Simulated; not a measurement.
# LaMg2Li2Sb2, PBE: a self-consistent calculation at fixed positions

Program: an electronic-structure code (development build), plane waves with its own PAW datasets. The cell is a known structure type with other elements put in, at an estimated volume. It was generated, and needn't be a real material.

## Input

Lengths are in Å, energies in eV and positions fractional. Keys for the starting density, mixing and convergence are left out.

```yaml
crystal:
  lattice:
    - [4.818943, 0.0, 0.0]
    - [-2.409471, 4.173328, 0.0]
    - [0.0, -2.782215, 9.114183]
  atoms:
    - { symbol: La, position: [0.0, 0.0, 0.0] }
    - { symbol: Mg, position: [0.86435, 0.7287, 0.59305] }
    - { symbol: Mg, position: [0.13565, 0.2713, 0.40695] }
    - { symbol: Li, position: [0.4296, 0.8592, 0.2888] }
    - { symbol: Li, position: [0.5704, 0.1408, 0.7112] }
    - { symbol: Sb, position: [0.75706, 0.51412, 0.27118] }
    - { symbol: Sb, position: [0.24294, 0.48588, 0.72882] }
kpoints:
  mp_grid: { grid: [4, 5, 2], shift: [0.5, 0.0, 0.0] }
magnetization:
  spin_polarized: false
scf:
  occupations: { method: gaussian, width: 0.1737 }
  lower_state_search: "off"
hamiltonian:
  pseudopotentials: { kind: paw }
  xc: pbe
basis:
  ecutwfc: 420
```

## Result

- Free energy: -23479.1580 eV per cell, -3354.1654 eV per atom (its zero depends on the PAW datasets)
- Energy extrapolated to zero smearing: -23479.1249 eV per cell
- Valence electrons: 67
- k-points at the start of the run: 20
- Spin: not polarised

Electrons near each atom are the smooth valence density's integral over a sphere (radii in Å: La 1.40, Mg 1.40, Li 1.40, Sb 1.40). The spheres may overlap, only waves up to 11 Å⁻¹ are summed, and the values aren't ionic charges.

| Atom | Electrons |
|---|---|
| La 1 | 8.11 |
| Mg 2 | 8.87 |
| Mg 3 | 8.87 |
| Li 4 | 2.71 |
| Li 5 | 2.71 |
| Sb 6 | 13.16 |
| Sb 7 | 13.16 |

Long-wave Fourier components of the smooth valence density, as its integral over the cell times exp(-iG·r), in electrons:

| h k l | d, Å | Re | Im |
|---|---|---|---|
| 0 0 1 | 9.114 | -11.2 | 0.00 |
| 0 0 2 | 4.557 | -13.4 | 0.00 |
| 0 1 -1 | 4.125 | 13.6 | 0.00 |
| 1 0 0 | 4.125 | 13.6 | 0.00 |
| 1 -1 0 | 4.125 | 13.6 | 0.00 |
| 0 1 0 | 3.991 | -15.2 | 0.00 |
| 1 -1 1 | 3.991 | -15.2 | 0.00 |
| 1 0 -1 | 3.991 | -15.2 | 0.00 |
| 0 1 -2 | 3.562 | 9.60 | 0.00 |
| 1 0 1 | 3.562 | 9.61 | 0.00 |
| 1 -1 -1 | 3.562 | 9.59 | 0.00 |
| 0 1 1 | 3.318 | 4.73 | 0.00 |
| 1 0 -2 | 3.318 | 4.74 | 0.00 |
| 1 -1 2 | 3.318 | 4.75 | 0.00 |

This state isn't known to be the ground state.
